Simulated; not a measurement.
# Hf6Ga6Ni4, r2SCAN: a self-consistent calculation at fixed positions

Program: an electronic-structure code (development build), plane waves with its own PAW datasets. The cell is a known structure type with other elements put in, at an estimated volume. It was generated, and needn't be a real material.

## Input

Lengths are in Å, energies in eV and positions fractional. Keys for the starting density, mixing and convergence are left out.

```yaml
crystal:
  lattice:
    - [3.858678, 0.0, 0.0]
    - [1.929339, -4.966625, 0.0]
    - [0.0, 0.0, -13.096943]
  atoms:
    - { symbol: Hf, position: [0.1337, 0.7326, 0.75] }
    - { symbol: Hf, position: [0.8663, 0.2674, 0.25] }
    - { symbol: Ga, position: [0.8342, 0.3316, 0.75] }
    - { symbol: Ga, position: [0.1658, 0.6684, 0.25] }
    - { symbol: Ga, position: [0.109, 0.782, 0.9612] }
    - { symbol: Ga, position: [0.891, 0.218, 0.4612] }
    - { symbol: Ga, position: [0.891, 0.218, 0.0388] }
    - { symbol: Ga, position: [0.109, 0.782, 0.5388] }
    - { symbol: Ni, position: [0.7166, 0.5668, 0.9156] }
    - { symbol: Ni, position: [0.2834, 0.4332, 0.4156] }
    - { symbol: Ni, position: [0.2834, 0.4332, 0.0844] }
    - { symbol: Ni, position: [0.7166, 0.5668, 0.5844] }
    - { symbol: Hf, position: [0.4268, 0.1464, 0.8823] }
    - { symbol: Hf, position: [0.5732, 0.8536, 0.3823] }
    - { symbol: Hf, position: [0.5732, 0.8536, 0.1177] }
    - { symbol: Hf, position: [0.4268, 0.1464, 0.6177] }
kpoints:
  mp_grid: { grid: [5, 4, 2], shift: [0.0, 0.5, 0.0] }
magnetization:
  spin_polarized: false
scf:
  occupations: { method: cold, width: 0.0155 }
  lower_state_search: "off"
hamiltonian:
  pseudopotentials: { kind: paw }
  xc: r2scan
basis:
  ecutwfc: 500
```

## Result

- Free energy: -140529.7849 eV per cell, -8783.1116 eV per atom (its zero depends on the PAW datasets)
- Energy extrapolated to zero smearing: -140529.7847 eV per cell
- Valence electrons: 306
- k-points at the start of the run: 20
- Spin: not polarised

Electrons near each atom are the smooth valence density's integral over a sphere (radii in Å: Hf 1.40, Ga 1.40, Ni 1.38). The spheres may overlap, only waves up to 11 Å⁻¹ are summed, and the values aren't ionic charges.

| Atom | Electrons |
|---|---|
| Hf 1 | 23.89 |
| Hf 2 | 23.89 |
| Ga 3 | 12.59 |
| Ga 4 | 12.59 |
| Ga 5 | 12.73 |
| Ga 6 | 12.73 |
| Ga 7 | 12.73 |
| Ga 8 | 12.73 |
| Ni 9 | 18.00 |
| Ni 10 | 18.00 |
| Ni 11 | 18.00 |
| Ni 12 | 18.00 |
| Hf 13 | 23.94 |
| Hf 14 | 23.94 |
| Hf 15 | 23.94 |
| Hf 16 | 23.94 |

Long-wave Fourier components of the smooth valence density, as its integral over the cell times exp(-iG·r), in electrons:

| h k l | d, Å | Re | Im |
|---|---|---|---|
| 0 0 2 | 6.548 | 12.7 | 0.00 |
| 0 1 0 | 4.967 | -12.4 | 0.00 |
| 0 1 1 | 4.644 | -0.94 | 0.00 |
| 0 1 -1 | 4.644 | 0.94 | 0.00 |
| 0 1 2 | 3.957 | -0.75 | 0.00 |
| 0 1 -2 | 3.957 | -0.75 | 0.00 |
| 1 0 0 | 3.597 | -14.8 | 0.00 |
| 1 1 0 | 3.597 | -14.8 | 0.00 |
| 1 0 1 | 3.468 | 11.1 | 0.00 |
| 1 0 -1 | 3.468 | -11.1 | 0.00 |
| 1 1 1 | 3.468 | -11.1 | 0.00 |
| 1 1 -1 | 3.468 | 11.1 | 0.00 |
| 0 1 3 | 3.279 | 18.0 | 0.00 |
| 0 1 -3 | 3.279 | -18.0 | 0.00 |

This state isn't known to be the ground state.
